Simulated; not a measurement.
# Mn2Ca2Ni7, PBEsol: a self-consistent calculation at fixed positions

Program: an electronic-structure code (development build), plane waves with its own PAW datasets. The cell is disordered. It was generated, and needn't be a real material.

## Input

Lengths are in Å, energies in eV and positions fractional. Keys for the starting density, mixing and convergence are left out.

```yaml
crystal:
  lattice:
    - [5.812872, 0.785291, -1.052775]
    - [1.038377, 5.422149, -0.349022]
    - [0.863041, -0.026699, 6.411957]
  atoms:
    - { symbol: Mn, position: [0.049557, 0.243958, 0.05213] }
    - { symbol: Mn, position: [0.451932, 0.203626, 0.315383] }
    - { symbol: Ca, position: [0.420558, 0.601676, 0.629229] }
    - { symbol: Ca, position: [0.045129, 0.100919, 0.469293] }
    - { symbol: Ni, position: [0.706177, 0.909998, 0.596193] }
    - { symbol: Ni, position: [0.362601, 0.155542, 0.784367] }
    - { symbol: Ni, position: [0.367424, 0.744327, 0.211341] }
    - { symbol: Ni, position: [0.801608, 0.584942, 0.310235] }
    - { symbol: Ni, position: [0.600653, 0.3669, 0.00194] }
    - { symbol: Ni, position: [0.712405, 0.818102, 0.978752] }
    - { symbol: Ni, position: [0.997268, 0.525423, 0.73564] }
kpoints:
  mp_grid: { grid: [3, 4, 3], shift: [0.0, 0.0, 0.5] }
magnetization:
  spin_polarized: false
scf:
  occupations: { method: fermi_dirac, width: 0.0566 }
  lower_state_search: "off"
hamiltonian:
  pseudopotentials: { kind: paw }
  xc: pbesol
basis:
  ecutwfc: 420
```

## Result

- Free energy: -51949.4106 eV per cell, -4722.6737 eV per atom (its zero depends on the PAW datasets)
- Energy extrapolated to zero smearing: -51949.2634 eV per cell
- Valence electrons: 176
- k-points at the start of the run: 19
- Spin: not polarised

Electrons near each atom are the smooth valence density's integral over a sphere (radii in Å: Mn 1.40, Ca 1.40, Ni 1.38). The spheres may overlap, only waves up to 11 Å⁻¹ are summed, and the values aren't ionic charges.

| Atom | Electrons |
|---|---|
| Mn 1 | 14.13 |
| Mn 2 | 14.07 |
| Ca 3 | 8.59 |
| Ca 4 | 8.60 |
| Ni 5 | 17.54 |
| Ni 6 | 17.56 |
| Ni 7 | 17.29 |
| Ni 8 | 17.38 |
| Ni 9 | 17.39 |
| Ni 10 | 17.28 |
| Ni 11 | 17.44 |

Long-wave Fourier components of the smooth valence density, as its integral over the cell times exp(-iG·r), in electrons:

| h k l | d, Å | Re | Im |
|---|---|---|---|
| 0 0 1 | 6.460 | 12.8 | 0.40 |
| 1 0 0 | 5.636 | -21.1 | 18.6 |
| 0 1 0 | 5.232 | -7.73 | -0.53 |
| 1 1 0 | 4.654 | -41.8 | -8.43 |
| 1 0 -1 | 4.320 | -8.07 | -6.24 |
| 1 0 1 | 4.177 | -6.25 | 12.7 |
| 0 1 -1 | 4.124 | -16.5 | -18.0 |
| 0 1 1 | 4.011 | -2.10 | -6.03 |
| 1 1 -1 | 3.876 | 29.0 | 17.8 |
| 1 1 1 | 3.684 | -17.6 | -36.5 |
| 1 -1 0 | 3.336 | 11.5 | -4.91 |
| 0 0 2 | 3.230 | -10.3 | -5.66 |
| 1 -1 -1 | 2.966 | 10.2 | -3.61 |
| 1 -1 1 | 2.962 | -2.44 | -3.28 |

This state isn't known to be the ground state.
